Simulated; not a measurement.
# Cu4S3Na, ωPBEh: a self-consistent calculation at fixed positions

Program: an electronic-structure code (development build), plane waves with its own PAW datasets. The cell is a known structure type with other elements put in, at an estimated volume. It was generated, and needn't be a real material. It carries a charge of +1 e.

## Input

Lengths are in Å, energies in eV and positions fractional. Keys for the starting density, mixing and convergence are left out.

```yaml
crystal:
  lattice:
    - [3.810754, 0.0, 0.0]
    - [0.0, 3.810754, 0.0]
    - [0.0, 0.0, 9.216813]
  atoms:
    - { symbol: Cu, position: [0.0, 0.5, 0.16146] }
    - { symbol: Cu, position: [0.5, 0.0, 0.16146] }
    - { symbol: Cu, position: [0.0, 0.5, 0.83854] }
    - { symbol: Cu, position: [0.5, 0.0, 0.83854] }
    - { symbol: S, position: [0.5, 0.5, 0.0] }
    - { symbol: S, position: [0.0, 0.0, 0.30109] }
    - { symbol: S, position: [0.0, 0.0, 0.69891] }
    - { symbol: Na, position: [0.5, 0.5, 0.5] }
kpoints:
  mp_grid: { grid: [3, 3, 1], shift: [0, 0, 0] }
magnetization:
  spin_polarized: false
scf:
  occupations: { method: fermi_dirac }
hamiltonian:
  pseudopotentials: { kind: paw }
  xc: wpbeh
total_charge: 1
basis:
  ecutwfc: 420
```

## Result

The hybrid ran on the mesh above. Its free energy and density were then corrected to a 5×5×2 mesh, by adding the change that a PBE run showed between the two meshes.

- Free energy: -30706.6223 eV per cell, -3838.3278 eV per atom (its zero depends on the PAW datasets)
- Valence electrons: 102
- k-points at the start of the run: 3
- Spin: not polarised

Electrons near each atom are the smooth valence density's integral over a sphere (radii in Å: Cu 1.40, S 1.32, Na 1.40). The spheres may overlap, only waves up to 11 Å⁻¹ are summed, and the values aren't ionic charges.

| Atom | Electrons |
|---|---|
| Cu 1 | 18.70 |
| Cu 2 | 18.70 |
| Cu 3 | 18.70 |
| Cu 4 | 18.70 |
| S 5 | 5.44 |
| S 6 | 5.34 |
| S 7 | 5.34 |
| Na 8 | 8.07 |

Long-wave Fourier components of the smooth valence density, as the integral over the cell of the density times exp(-iG·r), in electrons:

| h k l | d, Å | Re | Im |
|---|---|---|---|
| 0 0 1 | 9.217 | 32.2 | 0.00 |
| 0 0 2 | 4.608 | -24.7 | 0.00 |
| 0 1 0 | 3.811 | -3.53 | 0.00 |
| 1 0 0 | 3.811 | -3.53 | 0.00 |
| 0 1 1 | 3.522 | 1.69 | 0.00 |
| 0 1 -1 | 3.522 | 1.69 | 0.00 |
| 1 0 1 | 3.522 | 1.69 | 0.00 |
| 1 0 -1 | 3.522 | 1.69 | 0.00 |
| 0 0 3 | 3.072 | -58.3 | 0.00 |
| 0 1 2 | 2.937 | -13.0 | 0.00 |
| 0 1 -2 | 2.937 | -13.0 | 0.00 |
| 1 0 2 | 2.937 | -13.0 | 0.00 |
| 1 0 -2 | 2.937 | -13.0 | 0.00 |
| 1 1 0 | 2.695 | -42.7 | 0.00 |

This state isn't known to be the ground state.
